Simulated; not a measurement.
# Bi2O4I2Sr2, PBE: a self-consistent calculation at fixed positions

Program: an electronic-structure code (development build), plane waves with its own PAW datasets. The cell is a slab in vacuum. It was generated, and needn't be a real material.

## Input

Lengths are in Å, energies in eV and positions fractional. Keys for the starting density, mixing and convergence are left out.

```yaml
crystal:
  lattice:
    - [5.8669, 0.0, 0.0]
    - [0.097149, -5.780006, 0.0]
    - [0.0, 0.0, 21.5627211]
  atoms:
    - { symbol: Bi, position: [0.167014, 0.710385, 0.39419886] }
    - { symbol: Bi, position: [0.2244, 0.256315, 0.50715673] }
    - { symbol: O, position: [0.42013, 0.975844, 0.46228445] }
    - { symbol: O, position: [0.96605, 0.538169, 0.45474791] }
    - { symbol: O, position: [0.932444, 0.015593, 0.4533651] }
    - { symbol: O, position: [0.398381, 0.515154, 0.45865329] }
    - { symbol: I, position: [0.174368, 0.763995, 0.60580114] }
    - { symbol: I, position: [0.676864, 0.286868, 0.60171316] }
    - { symbol: Sr, position: [0.664219, 0.735998, 0.51834263] }
    - { symbol: Sr, position: [0.699348, 0.217713, 0.40057419] }
kpoints:
  mp_grid: { grid: [3, 3, 1], shift: [0.0, 0.0, 0.0] }
magnetization:
  spin_polarized: false
scf:
  occupations: { method: fermi_dirac }
  lower_state_search: "off"
hamiltonian:
  pseudopotentials: { kind: paw }
  xc: pbe
efield:
  axis: 3
  dipole_correction: true
basis:
  ecutwfc: 420
```

## Result

- Free energy: -49180.7092 eV per cell, -4918.0709 eV per atom (its zero depends on the PAW datasets)
- Energy extrapolated to zero smearing: -49180.6386 eV per cell
- Valence electrons: 108
- k-points at the start of the run: 5
- Spin: not polarised

Electrons near each atom are the smooth valence density's integral over a sphere (radii in Å: Bi 1.40, O 0.95, I 1.40, Sr 1.40). The spheres may overlap, only waves up to 11 Å⁻¹ are summed, and the values aren't ionic charges.

| Atom | Electrons |
|---|---|
| Bi 1 | 12.78 |
| Bi 2 | 12.70 |
| O 3 | 5.61 |
| O 4 | 5.64 |
| O 5 | 5.59 |
| O 6 | 5.68 |
| I 7 | 15.08 |
| I 8 | 15.08 |
| Sr 9 | 8.13 |
| Sr 10 | 8.22 |

Long-wave Fourier components of the smooth valence density, as its integral over the cell times exp(-iG·r), in electrons:

| h k l | d, Å | Re | Im |
|---|---|---|---|
| 0 0 1 | 21.563 | -93.9 | 1.20 |
| 0 0 2 | 10.781 | 58.3 | -0.31 |
| 0 0 3 | 7.188 | -17.7 | -3.69 |
| 1 0 0 | 5.866 | 3.09 | -11.2 |
| 0 1 0 | 5.780 | -4.50 | 2.47 |
| 1 0 1 | 5.660 | -4.68 | 6.79 |
| 1 0 -1 | 5.660 | 0.78 | 13.1 |
| 0 1 1 | 5.583 | 6.28 | -1.23 |
| 0 1 -1 | 5.583 | 1.08 | -0.61 |
| 0 0 4 | 5.391 | -11.9 | 9.95 |
| 1 0 2 | 5.153 | 3.63 | -1.91 |
| 1 0 -2 | 5.153 | -5.26 | -12.2 |
| 0 1 2 | 5.094 | -5.74 | -2.10 |
| 0 1 -2 | 5.094 | 2.41 | -3.40 |

This state isn't known to be the ground state.
